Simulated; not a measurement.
# Hg4Cu2Er2, PBE: a self-consistent calculation at fixed positions

Program: an electronic-structure code (development build), plane waves with its own PAW datasets. The cell is a known structure type with other elements put in, then strained and with its atoms displaced. It was generated, and needn't be a real material.

## Input

Lengths are in Å, energies in eV and positions fractional. Keys for the starting density, mixing and convergence are left out.

```yaml
crystal:
  lattice:
    - [3.679918, 5.470756, 0.256089]
    - [3.613739, -5.426692, -0.370527]
    - [0.072094, -0.262839, -4.511083]
  atoms:
    - { symbol: Hg, position: [0.618856, 0.762524, 0.768406] }
    - { symbol: Hg, position: [0.37928, 0.184439, 0.28814] }
    - { symbol: Hg, position: [0.830151, 0.673681, 0.229464] }
    - { symbol: Hg, position: [0.201023, 0.395413, 0.755027] }
    - { symbol: Cu, position: [0.695135, 0.289103, 0.688646], spin: 1.0 }
    - { symbol: Cu, position: [0.328468, 0.726287, 0.220309], spin: -1.0 }
    - { symbol: Er, position: [0.113024, 0.893087, 0.71209], spin: 3.0 }
    - { symbol: Er, position: [0.914389, 0.184082, 0.248723], spin: -3.0 }
kpoints:
  mp_grid: { grid: [3, 3, 4], shift: [0.0, 0.0, 0.5] }
magnetization:
  spin_polarized: true
scf:
  occupations: { method: fermi_dirac }
hamiltonian:
  pseudopotentials: { kind: paw }
  xc: pbe
basis:
  ecutwfc: 420
```

## Result

- Free energy: -92678.7687 eV per cell, -11584.8461 eV per atom (its zero depends on the PAW datasets)
- Energy extrapolated to zero smearing: -92678.5805 eV per cell
- Valence electrons: 162
- k-points at the start of the run: 18
- Spin: collinear
- Total spin moment of the cell: about 0.0 μB

Electrons near each atom are the smooth valence density's integral over a sphere (radii in Å: Hg 1.40, Cu 1.40, Er 1.40). The spheres may overlap, only waves up to 11 Å⁻¹ are summed, and the values aren't ionic charges. The spin moments are the program's own, from other spheres that don't overlap.

| Atom | Electrons | Spin moment, μB |
|---|---|---|
| Hg 1 | 18.68 | 0.00 |
| Hg 2 | 18.70 | 0.00 |
| Hg 3 | 18.73 | 0.00 |
| Hg 4 | 18.69 | 0.00 |
| Cu 5 | 18.29 | 0.00 |
| Cu 6 | 18.24 | 0.00 |
| Er 7 | 20.01 | 2.48 |
| Er 8 | 19.93 | -2.49 |

Long-wave Fourier components of the smooth valence density, as its integral over the cell times exp(-iG·r), in electrons:

| h k l | d, Å | Re | Im |
|---|---|---|---|
| 1 0 0 | 6.092 | 5.18 | -3.17 |
| 0 1 0 | 6.008 | 2.42 | 0.93 |
| 1 -1 0 | 5.421 | 4.62 | 0.09 |
| 0 0 1 | 4.487 | -6.65 | -0.95 |
| 0 1 1 | 3.763 | -5.36 | 7.67 |
| 1 0 -1 | 3.679 | 2.14 | 1.53 |
| 1 -1 -1 | 3.671 | 3.86 | 6.02 |
| 1 1 0 | 3.645 | 9.85 | -9.41 |
| 1 0 1 | 3.550 | -2.04 | -3.38 |
| 0 1 -1 | 3.448 | -3.90 | 16.5 |
| 1 -1 1 | 3.275 | 2.82 | 17.7 |
| 2 -1 0 | 3.257 | 10.5 | 0.67 |
| 1 -2 0 | 3.219 | 0.19 | -25.3 |
| 2 0 0 | 3.046 | -25.7 | 4.67 |

This state isn't known to be the ground state. An open f shell has many self-consistent states, and a run often ends in a higher one.
